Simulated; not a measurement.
# La2O2I2, PBE: a self-consistent calculation at fixed positions

Program: an electronic-structure code (development build), plane waves with its own PAW datasets. The cell is strained, with displaced atoms. It was generated, and needn't be a real material. It carries a charge of -1 e.

## Input

Lengths are in Å, energies in eV and positions fractional. Keys for the starting density, mixing and convergence are left out.

```yaml
crystal:
  lattice:
    - [4.094888, -0.01247, 0.059158]
    - [-0.01247, 4.113937, 0.018497]
    - [0.13028, 0.040733, 8.92088]
  atoms:
    - { symbol: La, position: [0.003452, 0.50463, 0.133136] }
    - { symbol: La, position: [0.488953, 0.993534, 0.868924] }
    - { symbol: O, position: [0.009982, 0.007615, 0.000354] }
    - { symbol: O, position: [0.506018, 0.51197, 0.00183] }
    - { symbol: I, position: [0.00345, 0.500612, 0.669697] }
    - { symbol: I, position: [0.526111, 0.012023, 0.340621] }
kpoints:
  mp_grid: { grid: [5, 5, 2], shift: [0.5, 0.0, 0.5] }
magnetization:
  spin_polarized: false
scf:
  occupations: { method: methfessel_paxton, width: 0.0186 }
  lower_state_search: "off"
hamiltonian:
  pseudopotentials: { kind: paw }
  xc: pbe
total_charge: -1
basis:
  ecutwfc: 420
```

## Result

- Free energy: -28660.1955 eV per cell, -4776.6992 eV per atom (its zero depends on the PAW datasets)
- Energy extrapolated to zero smearing: -28660.1953 eV per cell
- Valence electrons: 69
- k-points at the start of the run: 25
- Spin: not polarised

Electrons near each atom are the smooth valence density's integral over a sphere (radii in Å: La 1.40, O 0.95, I 1.40). The spheres may overlap, only waves up to 11 Å⁻¹ are summed, and the values aren't ionic charges.

| Atom | Electrons |
|---|---|
| La 1 | 8.43 |
| La 2 | 8.46 |
| O 3 | 5.75 |
| O 4 | 5.74 |
| I 5 | 15.22 |
| I 6 | 15.21 |

Long-wave Fourier components of the smooth valence density, as the integral over the cell of the density times exp(-iG·r), in electrons:

| h k l | d, Å | Re | Im |
|---|---|---|---|
| 0 0 1 | 8.918 | 8.40 | 0.36 |
| 0 0 2 | 4.459 | -2.94 | 0.70 |
| 0 1 0 | 4.114 | -0.03 | -0.33 |
| 1 0 0 | 4.093 | 0.17 | 1.10 |
| 1 0 1 | 3.762 | 2.61 | 10.9 |
| 0 1 1 | 3.749 | -1.43 | -11.4 |
| 0 1 -1 | 3.723 | 0.26 | 13.1 |
| 1 0 -1 | 3.680 | -1.54 | -13.6 |
| 1 0 2 | 3.060 | -2.86 | -26.9 |
| 0 1 2 | 3.038 | 1.99 | 26.7 |
| 0 1 -2 | 3.010 | 0.59 | -25.6 |
| 1 0 -2 | 2.973 | 0.17 | 24.7 |
| 0 0 3 | 2.973 | 22.6 | -2.02 |
| 1 -1 0 | 2.911 | -18.5 | 1.01 |

This state isn't known to be the ground state.
